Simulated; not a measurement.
# Cl2Ba2O2Pd, PBE +U with spin-orbit coupling: a self-consistent calculation at fixed positions

Program: an electronic-structure code (development build), plane waves with its own PAW datasets. The cell is a known structure type with other elements put in, then strained and with its atoms displaced. It was generated, and needn't be a real material.

## Input

Lengths are in Å, energies in eV and positions fractional. Keys for the starting density, mixing and convergence are left out.

```yaml
crystal:
  lattice:
    - [-0.042477, 4.626877, 0.028543]
    - [4.563143, -0.042477, 0.053676]
    - [2.169274, 2.243778, -7.222997]
  atoms:
    - { symbol: Cl, position: [0.737994, 0.238103, 0.504554] }
    - { symbol: Cl, position: [0.241553, 0.754842, 0.505114] }
    - { symbol: Ba, position: [0.349394, 0.354817, 0.288497] }
    - { symbol: Ba, position: [0.627067, 0.638884, 0.734063] }
    - { symbol: O, position: [0.524271, 0.01489, 0.009184] }
    - { symbol: O, position: [0.996535, 0.492277, 0.005997] }
    - { symbol: Pd, position: [0.999741, 0.008192, 0.003038], spin: 1, spin_axis: [0.27569, 0.28516, -0.91797] }
kpoints:
  mp_grid: { grid: [4, 4, 3], shift: [0.0, 0.0, 0.0] }
magnetization:
  noncollinear: true
  spin_orbit: true
scf:
  occupations: { method: fermi_dirac }
hamiltonian:
  pseudopotentials: { kind: paw_fr }
  xc: pbe
  hubbard:
    projectors: all-electron-ortho-atomic
    sites: [{ species: Pd, l: d, u_eff: 2.83 }]
basis:
  ecutwfc: 420
```

## Result

- Free energy: -22182.4711 eV per cell, -3168.9244 eV per atom (its zero depends on the PAW datasets)
- Energy extrapolated to zero smearing: -22182.4183 eV per cell
- Valence electrons: 64
- k-points at the start of the run: 48
- Spin: spinor wavefunctions
- Total spin moment of the cell: about (0.2, 0.0, 0.0) μB

Electrons near each atom are the smooth valence density's integral over a sphere (radii in Å: Cl 1.28, Ba 1.40, O 0.95, Pd 1.40). The spheres may overlap, only waves up to 11 Å⁻¹ are summed, and the values aren't ionic charges. The spin moments are the program's own, under a smooth weight round each atom that overlaps its neighbours', so an atom can show some of a neighbour's spin and they needn't add up to the total.

| Atom | Electrons | Spin moment (x, y, z), μB |
|---|---|---|
| Cl 1 | 6.40 | 0.00, 0.00, 0.00 |
| Cl 2 | 6.40 | 0.00, 0.00, 0.00 |
| Ba 3 | 7.45 | 0.00, 0.00, 0.00 |
| Ba 4 | 7.42 | 0.00, 0.00, 0.00 |
| O 5 | 5.45 | 0.01, 0.00, 0.00 |
| O 6 | 5.45 | 0.02, 0.00, 0.00 |
| Pd 7 | 16.95 | 0.16, -0.03, -0.01 |

Eigenvalues of the Hubbard occupation matrices (spin and orbital together):

- Pd 7 4d: 0.48 0.65 0.97 0.97 0.98 0.98 0.99 0.99 0.99 0.99

Long-wave Fourier components of the smooth valence density, as its integral over the cell times exp(-iG·r), in electrons:

| h k l | d, Å | Re | Im |
|---|---|---|---|
| 0 0 1 | 7.262 | 13.0 | -0.30 |
| 1 0 0 | 4.425 | 6.92 | 0.40 |
| 1 0 1 | 4.391 | 7.19 | 0.78 |
| 0 1 0 | 4.383 | 7.67 | -1.64 |
| 0 1 1 | 4.322 | 6.16 | -1.48 |
| 0 0 2 | 3.631 | 23.3 | -0.75 |
| 1 0 -1 | 3.367 | 19.8 | 2.04 |
| 0 1 -1 | 3.361 | 19.4 | -0.36 |
| 1 0 2 | 3.323 | 19.5 | 0.08 |
| 0 1 2 | 3.280 | 19.5 | -2.80 |
| 1 -1 0 | 3.279 | 2.88 | 1.17 |
| 1 1 1 | 3.218 | 3.00 | 0.16 |
| 1 -1 1 | 2.998 | 8.48 | 1.31 |
| 1 -1 -1 | 2.979 | 8.61 | 1.17 |

This state isn't known to be the ground state.
